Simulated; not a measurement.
# I5ScSi2, PBE: a self-consistent calculation at fixed positions

Program: an electronic-structure code (development build), plane waves with its own PAW datasets. The cell is a crystal's, with a point defect. It was generated, and needn't be a real material.

## Input

Lengths are in Å, energies in eV and positions fractional. Keys for the starting density, mixing and convergence are left out.

```yaml
crystal:
  lattice:
    - [6.84051, 0.085129, -0.161534]
    - [-3.346531, 5.940223, 0.12047]
    - [-3.562588, 1.999068, 7.271589]
  atoms:
    - { symbol: I, position: [0.758085, 0.908907, 0.255064] }
    - { symbol: I, position: [0.094291, 0.589708, 0.256086] }
    - { symbol: I, position: [0.418538, 0.247035, 0.27009] }
    - { symbol: I, position: [0.244751, 0.094259, 0.74529] }
    - { symbol: Sc, position: [0.909029, 0.410105, 0.746764] }
    - { symbol: I, position: [0.584621, 0.754026, 0.741557] }
    - { symbol: Si, position: [0.054585, 0.959257, 0.149881] }
    - { symbol: Si, position: [0.947916, 0.051236, 0.844049] }
kpoints:
  mp_grid: { grid: [3, 3, 3], shift: [0.0, 0.0, 0.5] }
magnetization:
  spin_polarized: false
scf:
  occupations: { method: fermi_dirac }
  lower_state_search: "off"
hamiltonian:
  pseudopotentials: { kind: paw }
  xc: pbe
basis:
  ecutwfc: 420
```

## Result

- Free energy: -40970.7807 eV per cell, -5121.3476 eV per atom (its zero depends on the PAW datasets)
- Energy extrapolated to zero smearing: -40970.6624 eV per cell
- Valence electrons: 104
- k-points at the start of the run: 14
- Spin: not polarised

Electrons near each atom are the smooth valence density's integral over a sphere (radii in Å: I 1.40, Sc 1.40, Si 1.40). The spheres may overlap, only waves up to 11 Å⁻¹ are summed, and the values aren't ionic charges.

| Atom | Electrons |
|---|---|
| I 1 | 15.16 |
| I 2 | 15.17 |
| I 3 | 15.15 |
| I 4 | 15.17 |
| Sc 5 | 9.49 |
| I 6 | 15.15 |
| Si 7 | 3.82 |
| Si 8 | 3.96 |

Long-wave Fourier components of the smooth valence density, as its integral over the cell times exp(-iG·r), in electrons:

| h k l | d, Å | Re | Im |
|---|---|---|---|
| 0 0 1 | 7.171 | -0.75 | -5.47 |
| 0 1 0 | 5.742 | 10.4 | 2.36 |
| 1 -1 -1 | 5.732 | 5.69 | -4.84 |
| 1 0 0 | 5.728 | 0.91 | -2.99 |
| 1 0 -1 | 5.317 | 4.25 | 5.06 |
| 0 1 1 | 5.259 | 3.61 | 5.35 |
| 1 -1 0 | 5.053 | 11.2 | 0.63 |
| 1 -1 -2 | 4.062 | -7.57 | -0.91 |
| 0 1 -1 | 3.971 | 1.18 | -3.60 |
| 1 0 1 | 3.938 | 3.70 | -3.21 |
| 0 0 2 | 3.586 | -65.5 | 2.39 |
| 1 0 -2 | 3.554 | 1.68 | 2.95 |
| 0 1 2 | 3.516 | -1.23 | -2.57 |
| 1 1 0 | 3.482 | -27.8 | 4.13 |

This state isn't known to be the ground state.
